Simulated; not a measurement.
# Ge2Na2N2, RPBE: a self-consistent calculation at fixed positions

Program: an electronic-structure code (development build), plane waves with its own PAW datasets. The cell is a known structure type with other elements put in, then strained and with its atoms displaced. It was generated, and needn't be a real material.

## Input

Lengths are in Å, energies in eV and positions fractional. Keys for the starting density, mixing and convergence are left out.

```yaml
crystal:
  lattice:
    - [1.628809, 2.718734, -0.030408]
    - [-1.60494, 2.704953, 0.017371]
    - [-0.156248, -0.024615, 10.47238]
  atoms:
    - { symbol: Ge, position: [0.992382, 0.001804, 0.985551] }
    - { symbol: Ge, position: [0.047939, 0.033079, 0.485854] }
    - { symbol: Na, position: [0.359668, 0.302897, 0.253062] }
    - { symbol: Na, position: [0.692368, 0.631779, 0.747394] }
    - { symbol: "N", position: [0.540522, 0.782042, 0.094993] }
    - { symbol: "N", position: [0.363068, 0.291241, 0.5947] }
kpoints:
  mp_grid: { grid: [6, 6, 2], shift: [0.0, 0.0, 0.5] }
magnetization:
  spin_polarized: false
scf:
  occupations: { method: fermi_dirac }
  lower_state_search: "off"
hamiltonian:
  pseudopotentials: { kind: paw }
  xc: rpbe
basis:
  ecutwfc: 420
```

## Result

- Free energy: -12350.1392 eV per cell, -2058.3565 eV per atom (its zero depends on the PAW datasets)
- Energy extrapolated to zero smearing: -12350.1386 eV per cell
- Valence electrons: 56
- k-points at the start of the run: 36
- Spin: not polarised

Electrons near each atom are the smooth valence density's integral over a sphere (radii in Å: Ge 1.40, Na 1.40, N 1.02). The spheres may overlap, only waves up to 11 Å⁻¹ are summed, and the values aren't ionic charges.

| Atom | Electrons |
|---|---|
| Ge 1 | 13.09 |
| Ge 2 | 13.06 |
| Na 3 | 8.44 |
| Na 4 | 8.42 |
| N 5 | 4.77 |
| N 6 | 4.76 |

Long-wave Fourier components of the smooth valence density, as its integral over the cell times exp(-iG·r), in electrons:

| h k l | d, Å | Re | Im |
|---|---|---|---|
| 0 0 1 | 10.469 | -0.31 | 0.02 |
| 0 0 2 | 5.234 | 11.2 | -4.00 |
| 0 0 3 | 3.490 | 0.71 | 0.05 |
| 1 0 0 | 2.787 | 6.38 | -2.83 |
| 0 1 0 | 2.766 | 11.6 | -3.35 |
| 1 0 -1 | 2.712 | 9.07 | 3.36 |
| 1 1 0 | 2.712 | 7.69 | -4.56 |
| 0 1 1 | 2.690 | -5.93 | 3.80 |
| 1 0 1 | 2.675 | -9.72 | 8.15 |
| 0 1 -1 | 2.659 | 8.85 | 9.71 |
| 1 1 -1 | 2.628 | -6.03 | -0.11 |
| 1 1 1 | 2.622 | 9.10 | 0.61 |
| 0 0 4 | 2.617 | 24.3 | 2.27 |
| 1 0 -2 | 2.489 | 21.4 | -11.1 |

This state isn't known to be the ground state.
